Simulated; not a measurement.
# CoSb2O6, a composed functional: a self-consistent calculation at fixed positions

Program: an electronic-structure code (development build), plane waves with its own PAW datasets. The cell is a known structure type with other elements put in, at an estimated volume. It was generated, and needn't be a real material.

## Input

Lengths are in Å, energies in eV and positions fractional. Keys for the starting density, mixing and convergence are left out.

```yaml
crystal:
  lattice:
    - [5.235119, 0.0, 0.0]
    - [-2.617555, 4.533744, 0.0]
    - [0.0, 0.0, 4.688399]
  atoms:
    - { symbol: Co, position: [0.0, 0.0, 0.0] }
    - { symbol: Sb, position: [0.33333, 0.66667, 0.5] }
    - { symbol: Sb, position: [0.66667, 0.33333, 0.5] }
    - { symbol: O, position: [0.3565, 0.0, 0.2677] }
    - { symbol: O, position: [0.0, 0.3565, 0.2677] }
    - { symbol: O, position: [0.6435, 0.6435, 0.2677] }
    - { symbol: O, position: [0.0, 0.6435, 0.7323] }
    - { symbol: O, position: [0.6435, 0.0, 0.7323] }
    - { symbol: O, position: [0.3565, 0.3565, 0.7323] }
kpoints:
  mp_grid: { grid: [4, 4, 4], shift: [0.0, 0.0, 0.0] }
magnetization:
  spin_polarized: false
scf:
  occupations: { method: fermi_dirac }
  lower_state_search: "off"
hamiltonian:
  pseudopotentials: { kind: paw }
  xc:
    exchange: { pbe: { weight: 1.0, kappa: 0.818, mu: 0.2516 } }
    correlation: pbesol
basis:
  ecutwfc: 420
```

## Result

- Free energy: -21608.3064 eV per cell, -2400.9229 eV per atom (its zero depends on the PAW datasets)
- Energy extrapolated to zero smearing: -21608.2125 eV per cell
- Valence electrons: 83
- k-points at the start of the run: 13
- Spin: not polarised

Electrons near each atom are the smooth valence density's integral over a sphere (radii in Å: Co 1.39, Sb 1.40, O 0.95). The spheres may overlap, only waves up to 11 Å⁻¹ are summed, and the values aren't ionic charges.

| Atom | Electrons |
|---|---|
| Co 1 | 15.94 |
| Sb 2 | 13.88 |
| Sb 3 | 13.88 |
| O 4 | 5.72 |
| O 5 | 5.72 |
| O 6 | 5.72 |
| O 7 | 5.72 |
| O 8 | 5.72 |
| O 9 | 5.72 |

Long-wave Fourier components of the smooth valence density, as its integral over the cell times exp(-iG·r), in electrons:

| h k l | d, Å | Re | Im |
|---|---|---|---|
| 0 0 1 | 4.688 | -11.7 | 0.00 |
| 0 1 0 | 4.534 | 0.73 | 0.00 |
| 1 0 0 | 4.534 | 0.73 | 0.00 |
| 1 -1 0 | 4.534 | 0.73 | 0.00 |
| 1 0 1 | 3.259 | 22.3 | 0.00 |
| 1 0 -1 | 3.259 | 22.3 | 0.00 |
| 1 -1 1 | 3.259 | 22.3 | 0.00 |
| 1 -1 -1 | 3.259 | 22.3 | 0.00 |
| 0 1 1 | 3.259 | 22.3 | 0.00 |
| 0 1 -1 | 3.259 | 22.3 | 0.00 |
| 1 1 0 | 2.618 | 15.2 | 0.00 |
| 1 -2 0 | 2.618 | 15.2 | 0.00 |
| 2 -1 0 | 2.618 | 15.2 | 0.00 |
| 0 0 2 | 2.344 | 3.84 | 0.00 |

This state isn't known to be the ground state.
